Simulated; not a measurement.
# Zr2Au, HSE06: a self-consistent calculation at fixed positions

Program: an electronic-structure code (development build), plane waves with its own PAW datasets. The cell is a known structure type with other elements put in, at an estimated volume. It was generated, and needn't be a real material.

## Input

Lengths are in Å, energies in eV and positions fractional. Keys for the starting density, mixing and convergence are left out.

```yaml
crystal:
  lattice:
    - [0.0, 3.232068, 0.0]
    - [3.232068, 0.0, 0.0]
    - [1.616034, 1.616034, -5.975353]
  atoms:
    - { symbol: Zr, position: [0.33, 0.33, 0.34] }
    - { symbol: Zr, position: [0.67, 0.67, 0.66] }
    - { symbol: Au, position: [0.0, 0.0, 0.0] }
kpoints:
  mp_grid: { grid: [4, 4, 2], shift: [0, 0, 0] }
magnetization:
  spin_polarized: false
scf:
  occupations: { method: fermi_dirac }
hamiltonian:
  pseudopotentials: { kind: paw }
  xc: hse06
basis:
  ecutwfc: 420
```

## Result

The hybrid ran on the mesh above. Its free energy and density were then corrected to a 6×6×3 mesh, by adding the change that a PBE run showed between the two meshes.

- Free energy: -21525.4530 eV per cell, -7175.1510 eV per atom (its zero depends on the PAW datasets)
- Valence electrons: 43
- k-points at the start of the run: 14
- Spin: not polarised

Electrons near each atom are the smooth valence density's integral over a sphere (radii in Å: Zr 1.40, Au 1.40). The spheres may overlap, only waves up to 11 Å⁻¹ are summed, and the values aren't ionic charges.

| Atom | Electrons |
|---|---|
| Zr 1 | 10.04 |
| Zr 2 | 10.04 |
| Au 3 | 17.91 |

Long-wave Fourier components of the smooth valence density, as its integral over the cell times exp(-iG·r), in electrons:

| h k l | d, Å | Re | Im |
|---|---|---|---|
| 0 0 1 | 5.975 | 6.13 | 0.00 |
| 0 1 0 | 3.120 | 6.29 | 0.00 |
| 0 1 1 | 3.120 | 6.29 | 0.00 |
| 1 0 0 | 3.120 | 6.29 | 0.00 |
| 1 0 1 | 3.120 | 6.29 | 0.00 |
| 0 0 2 | 2.988 | 6.90 | 0.00 |
| 0 1 2 | 2.510 | 18.9 | 0.00 |
| 0 1 -1 | 2.510 | 18.9 | 0.00 |
| 1 0 2 | 2.510 | 18.9 | 0.00 |
| 1 0 -1 | 2.510 | 18.9 | 0.00 |
| 1 1 1 | 2.285 | 16.6 | 0.00 |
| 1 -1 0 | 2.285 | 16.6 | 0.00 |
| 1 1 0 | 2.135 | 4.07 | 0.00 |
| 1 1 2 | 2.135 | 4.08 | 0.00 |

This state isn't known to be the ground state.
